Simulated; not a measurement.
# Co2TiGe, a composed functional: a self-consistent calculation at fixed positions

Program: an electronic-structure code (development build), plane waves with its own PAW datasets. The cell is a known structure type with other elements put in, at an estimated volume. It was generated, and needn't be a real material.

## Input

Lengths are in Å, energies in eV and positions fractional. Keys for the starting density, mixing and convergence are left out.

```yaml
crystal:
  lattice:
    - [0.0, 2.90010756, 2.90010756]
    - [2.90010756, 0.0, 2.90010756]
    - [2.90010756, 2.90010756, 0.0]
  atoms:
    - { symbol: Co, position: [0.25, 0.25, 0.25] }
    - { symbol: Co, position: [0.75, 0.75, 0.75] }
    - { symbol: Ti, position: [0.5, 0.5, 0.5] }
    - { symbol: Ge, position: [0.0, 0.0, 0.0] }
kpoints:
  mp_grid: { grid: [5, 5, 5], shift: [0.0, 0.0, 0.0] }
magnetization:
  spin_polarized: false
scf:
  occupations: { method: fermi_dirac, width: 0.0446 }
  lower_state_search: "off"
hamiltonian:
  pseudopotentials: { kind: paw }
  xc: { exchange: r2scan, correlation: pbe }
basis:
  ecutwfc: 500
```

## Result

- Free energy: -17069.6416 eV per cell, -4267.4104 eV per atom (its zero depends on the PAW datasets)
- Energy extrapolated to zero smearing: -17069.6229 eV per cell
- Valence electrons: 60
- k-points at the start of the run: 10
- Spin: not polarised

Electrons near each atom are the smooth valence density's integral over a sphere (radii in Å: Co 1.39, Ti 1.40, Ge 1.40). The spheres may overlap, only waves up to 11 Å⁻¹ are summed, and the values aren't ionic charges.

| Atom | Electrons |
|---|---|
| Co 1 | 16.96 |
| Co 2 | 16.96 |
| Ti 3 | 11.14 |
| Ge 4 | 13.31 |

Long-wave Fourier components of the smooth valence density, as its integral over the cell times exp(-iG·r), in electrons:

| h k l | d, Å | Re | Im |
|---|---|---|---|
| 0 0 1 | 3.349 | 2.35 | 0.00 |
| 0 1 0 | 3.349 | 2.35 | 0.00 |
| 1 0 0 | 3.349 | 2.35 | 0.00 |
| 1 1 1 | 3.349 | 2.35 | 0.00 |
| 0 1 1 | 2.900 | -8.33 | 0.00 |
| 1 0 1 | 2.900 | -8.33 | 0.00 |
| 1 1 0 | 2.900 | -8.33 | 0.00 |
| 0 1 -1 | 2.051 | 31.9 | 0.00 |
| 1 0 -1 | 2.051 | 31.9 | 0.00 |
| 1 1 2 | 2.051 | 31.9 | 0.00 |
| 1 2 1 | 2.051 | 31.9 | 0.00 |
| 1 -1 0 | 2.051 | 31.9 | 0.00 |
| 2 1 1 | 2.051 | 31.9 | 0.00 |
| 0 1 2 | 1.749 | 2.55 | 0.00 |

This state isn't known to be the ground state.
